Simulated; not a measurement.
# Ga4As4, r2SCAN: a self-consistent calculation at fixed positions

Program: an electronic-structure code (development build), plane waves with its own PAW datasets. The cell is strained, with displaced atoms. It was generated, and needn't be a real material.

## Input

Lengths are in Å, energies in eV and positions fractional. Keys for the starting density, mixing and convergence are left out.

```yaml
crystal:
  lattice:
    - [-2.862126, 5.751398, 2.868322]
    - [2.864459, -2.86615, 5.719879]
    - [2.864598, 2.874806, 0.004259]
  atoms:
    - { symbol: Ga, position: [0.003548, 0.005011, 0.008035] }
    - { symbol: Ga, position: [0.999405, 0.511192, 0.527863] }
    - { symbol: Ga, position: [0.561446, 0.758695, 0.666815] }
    - { symbol: Ga, position: [0.51106, 0.26822, 0.257927] }
    - { symbol: As, position: [0.124486, 0.16874, 0.411826] }
    - { symbol: As, position: [0.111378, 0.705017, 0.983407] }
    - { symbol: As, position: [0.588216, 0.945631, 0.234174] }
    - { symbol: As, position: [0.641729, 0.453065, 0.675218] }
kpoints:
  mp_grid: { grid: [3, 3, 5], shift: [0.0, 0.0, 0.5] }
magnetization:
  spin_polarized: false
scf:
  occupations: { method: fermi_dirac, width: 0.0399 }
  lower_state_search: "off"
hamiltonian:
  pseudopotentials: { kind: paw }
  xc: r2scan
basis:
  ecutwfc: 500
```

## Result

- Free energy: -34620.9249 eV per cell, -4327.6156 eV per atom (its zero depends on the PAW datasets)
- Energy extrapolated to zero smearing: -34620.9249 eV per cell
- Valence electrons: 112
- k-points at the start of the run: 23
- Spin: not polarised

Electrons near each atom are the smooth valence density's integral over a sphere (radii in Å: Ga 1.40, As 1.40). The spheres may overlap, only waves up to 11 Å⁻¹ are summed, and the values aren't ionic charges.

| Atom | Electrons |
|---|---|
| Ga 1 | 12.20 |
| Ga 2 | 12.09 |
| Ga 3 | 12.25 |
| Ga 4 | 12.07 |
| As 5 | 14.21 |
| As 6 | 14.16 |
| As 7 | 14.33 |
| As 8 | 14.29 |

Long-wave Fourier components of the smooth valence density, as its integral over the cell times exp(-iG·r), in electrons:

| h k l | d, Å | Re | Im |
|---|---|---|---|
| 0 1 0 | 6.901 | 2.00 | 2.38 |
| 1 0 0 | 6.624 | 0.93 | 4.35 |
| 1 -1 0 | 5.262 | 2.57 | -6.82 |
| 1 1 0 | 4.408 | -2.75 | -3.87 |
| 1 0 1 | 3.885 | 1.42 | -3.03 |
| 0 0 1 | 3.876 | -7.82 | -6.23 |
| 1 -1 1 | 3.462 | -0.60 | -2.35 |
| 0 1 1 | 3.457 | -0.60 | -8.24 |
| 0 2 0 | 3.451 | 2.86 | -0.89 |
| 1 1 1 | 3.314 | 40.4 | 37.2 |
| 2 0 0 | 3.312 | 39.7 | -49.6 |
| 0 1 -1 | 3.307 | 34.3 | 37.7 |
| 1 -2 0 | 3.307 | 32.2 | 42.3 |
| 2 -1 0 | 3.214 | -0.80 | -3.69 |

This state isn't known to be the ground state.
